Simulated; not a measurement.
# Cu2Sc2O4, r2SCAN +U: a self-consistent calculation at fixed positions

Program: an electronic-structure code (development build), plane waves with its own PAW datasets. The cell matches entry 4000157 of the Crystallography Open Database, at 1.036 times its volume per atom.

## Input

Lengths are in Å, energies in eV and positions fractional. Keys for the starting density, mixing and convergence are left out.

```yaml
crystal:
  lattice:
    - [3.25501543, 0.0, 0.0]
    - [-1.62750771, 2.81892857, 0.0]
    - [0.0, 0.0, 11.54633305]
  atoms:
    - { symbol: Cu, position: [0.3333, 0.6667, 0.25] }
    - { symbol: Cu, position: [0.6666, 0.3333, 0.75] }
    - { symbol: Sc, position: [0.0, 0.0, 0.0] }
    - { symbol: Sc, position: [0.0, 0.0, 0.5] }
    - { symbol: O, position: [0.3333, 0.6667, 0.08941] }
    - { symbol: O, position: [0.6666, 0.3333, 0.58941] }
    - { symbol: O, position: [0.3333, 0.6667, 0.41059] }
    - { symbol: O, position: [0.6667, 0.3334, 0.91059] }
kpoints:
  mp_grid: { grid: [6, 6, 2], shift: [0.0, 0.0, 0.0] }
magnetization:
  spin_polarized: false
scf:
  occupations: { method: fermi_dirac }
hamiltonian:
  pseudopotentials: { kind: paw }
  xc: r2scan
  hubbard:
    projectors: all-electron-ortho-atomic
    sites: [{ species: Cu, l: d, u_eff: 3.55 }]
basis:
  ecutwfc: 500
```

## Result

- Free energy: -19827.3263 eV per cell, -2478.4158 eV per atom (its zero depends on the PAW datasets)
- Energy extrapolated to zero smearing: -19827.3263 eV per cell
- Valence electrons: 84
- k-points at the start of the run: 40
- Spin: not polarised

Electrons near each atom are the smooth valence density's integral over a sphere (radii in Å: Cu 1.40, Sc 1.40, O 0.95). The spheres may overlap, only waves up to 11 Å⁻¹ are summed, and the values aren't ionic charges.

| Atom | Electrons |
|---|---|
| Cu 1 | 18.93 |
| Cu 2 | 18.93 |
| Sc 3 | 9.82 |
| Sc 4 | 9.82 |
| O 5 | 5.78 |
| O 6 | 5.78 |
| O 7 | 5.78 |
| O 8 | 5.78 |

Eigenvalues of the Hubbard occupation matrices (for one spin):

- Cu 1 3d: 0.88 1.00 1.00 1.00 1.00
- Cu 2 3d: 0.88 1.00 1.00 1.00 1.00

Long-wave Fourier components of the smooth valence density, as its integral over the cell times exp(-iG·r), in electrons:

| h k l | d, Å | Re | Im |
|---|---|---|---|
| 0 0 2 | 5.773 | -7.13 | 0.00 |
| 0 0 4 | 2.887 | 29.9 | 0.00 |
| 0 1 0 | 2.819 | -11.0 | 0.00 |
| 1 0 0 | 2.819 | -11.0 | -0.01 |
| 1 -1 0 | 2.819 | -11.0 | -0.01 |
| 0 1 1 | 2.739 | 32.0 | 0.00 |
| 0 1 -1 | 2.739 | -32.0 | 0.00 |
| 1 0 1 | 2.739 | -32.0 | -0.01 |
| 1 0 -1 | 2.739 | 32.0 | 0.01 |
| 1 -1 1 | 2.739 | 32.0 | 0.01 |
| 1 -1 -1 | 2.739 | -32.0 | -0.01 |
| 0 1 2 | 2.533 | 20.7 | 0.00 |
| 0 1 -2 | 2.533 | 20.7 | 0.00 |
| 1 0 2 | 2.533 | 20.7 | 0.01 |

This state isn't known to be the ground state.
